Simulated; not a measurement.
# WTlS2, r2SCAN with spin-orbit coupling: a self-consistent calculation at fixed positions

Program: an electronic-structure code (development build), plane waves with its own PAW datasets. The cell is a known structure type with other elements put in, then strained and with its atoms displaced. It was generated, and needn't be a real material.

## Input

Lengths are in Å, energies in eV and positions fractional. Keys for the starting density, mixing and convergence are left out.

```yaml
crystal:
  lattice:
    - [1.861623, 3.103052, -0.034304]
    - [-1.843385, 3.092522, -0.004698]
    - [-0.055314, -0.04207, 6.781152]
  atoms:
    - { symbol: W, position: [0.056989, 0.044015, 0.01379] }
    - { symbol: Tl, position: [0.923168, 0.020221, 0.506802] }
    - { symbol: S, position: [0.36262, 0.388073, 0.247622] }
    - { symbol: S, position: [0.722043, 0.606844, 0.738464] }
kpoints:
  mp_grid: { grid: [6, 6, 3], shift: [0.0, 0.0, 0.0] }
magnetization:
  noncollinear: true
  spin_orbit: true
scf:
  occupations: { method: fermi_dirac }
hamiltonian:
  pseudopotentials: { kind: paw_fr }
  xc: r2scan
basis:
  ecutwfc: 500
```

## Result

- Free energy: -23607.4376 eV per cell, -5901.8594 eV per atom (its zero depends on the PAW datasets)
- Energy extrapolated to zero smearing: -23607.3971 eV per cell
- Valence electrons: 39
- k-points at the start of the run: 56
- Spin: spinor wavefunctions, with every site's spin moment under 0.01 μB

Electrons near each atom are the smooth valence density's integral over a sphere (radii in Å: W 1.40, Tl 1.40, S 1.32). The spheres may overlap, only waves up to 11 Å⁻¹ are summed, and the values aren't ionic charges.

| Atom | Electrons |
|---|---|
| W 1 | 12.02 |
| Tl 2 | 11.55 |
| S 3 | 5.47 |
| S 4 | 5.47 |

Long-wave Fourier components of the smooth valence density, as its integral over the cell times exp(-iG·r), in electrons:

| h k l | d, Å | Re | Im |
|---|---|---|---|
| 0 0 1 | 6.780 | 0.55 | -0.58 |
| 0 0 2 | 3.390 | 9.59 | -2.68 |
| 1 0 0 | 3.187 | 11.4 | 1.30 |
| 0 1 0 | 3.172 | 10.3 | -3.14 |
| 1 1 0 | 3.098 | 11.5 | -1.67 |
| 1 0 -1 | 2.907 | 5.23 | -6.55 |
| 0 1 1 | 2.881 | -3.00 | -1.63 |
| 0 1 -1 | 2.865 | 3.33 | -0.82 |
| 1 0 1 | 2.862 | -3.94 | -4.82 |
| 1 1 -1 | 2.831 | -4.56 | -4.73 |
| 1 1 1 | 2.804 | 3.26 | -7.34 |
| 1 0 -2 | 2.346 | 10.4 | 1.38 |
| 0 1 2 | 2.325 | 11.9 | -3.09 |
| 0 1 -2 | 2.308 | 11.9 | -0.87 |

A later search on this cell and these settings reached a lower state, so the state above isn't the ground state.
